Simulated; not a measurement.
# Si2LuPt2, r2SCAN: a self-consistent calculation at fixed positions

Program: an electronic-structure code (development build), plane waves with its own PAW datasets. The cell is a slab in vacuum. It was generated, and needn't be a real material.

## Input

Lengths are in Å, energies in eV and positions fractional. Keys for the starting density, mixing and convergence are left out.

```yaml
crystal:
  lattice:
    - [4.014156, 0.0, 0.0]
    - [0.045517, -4.084006, 0.0]
    - [0.0, 0.0, 20.86652872]
  atoms:
    - { symbol: Si, position: [0.737755, 0.722241, 0.53632535] }
    - { symbol: Si, position: [0.702716, 0.70492, 0.40735094] }
    - { symbol: Lu, position: [0.192489, 0.197098, 0.474544] }
    - { symbol: Pt, position: [0.758846, 0.240399, 0.59264906] }
    - { symbol: Pt, position: [0.238209, 0.75038, 0.58993157] }
kpoints:
  mp_grid: { grid: [5, 5, 1], shift: [0.5, 0.5, 0.0] }
magnetization:
  spin_polarized: false
scf:
  occupations: { method: fermi_dirac }
  lower_state_search: "off"
hamiltonian:
  pseudopotentials: { kind: paw }
  xc: r2scan
efield:
  axis: 3
  dipole_correction: true
  amplitude: 0.137
basis:
  ecutwfc: 500
```

## Result

- Free energy: -41096.1381 eV per cell, -8219.2276 eV per atom (its zero depends on the PAW datasets)
- Energy extrapolated to zero smearing: -41096.0813 eV per cell
- Valence electrons: 69
- k-points at the start of the run: 13
- Spin: not polarised

Electrons near each atom are the smooth valence density's integral over a sphere (radii in Å: Si 1.40, Lu 1.40, Pt 1.40). The spheres may overlap, only waves up to 11 Å⁻¹ are summed, and the values aren't ionic charges.

| Atom | Electrons |
|---|---|
| Si 1 | 4.15 |
| Si 2 | 2.91 |
| Lu 3 | 22.69 |
| Pt 4 | 17.08 |
| Pt 5 | 17.14 |

Long-wave Fourier components of the smooth valence density, as its integral over the cell times exp(-iG·r), in electrons:

| h k l | d, Å | Re | Im |
|---|---|---|---|
| 0 0 1 | 20.866 | -61.4 | 14.1 |
| 0 0 2 | 10.433 | 41.5 | -22.1 |
| 0 0 3 | 6.955 | -17.3 | 20.5 |
| 0 0 4 | 5.217 | -2.86 | -10.0 |
| 0 0 5 | 4.173 | 13.6 | -5.40 |
| 0 1 0 | 4.084 | 6.42 | -14.8 |
| 1 0 0 | 4.014 | 8.00 | -14.6 |
| 0 1 1 | 4.008 | -8.42 | 14.5 |
| 0 1 -1 | 4.008 | -4.11 | 15.2 |
| 1 0 1 | 3.942 | -10.2 | 14.9 |
| 1 0 -1 | 3.942 | -5.19 | 14.7 |
| 0 1 2 | 3.803 | 10.5 | -13.7 |
| 0 1 -2 | 3.803 | 1.13 | -15.5 |
| 1 0 2 | 3.746 | 11.8 | -14.9 |

This state isn't known to be the ground state.
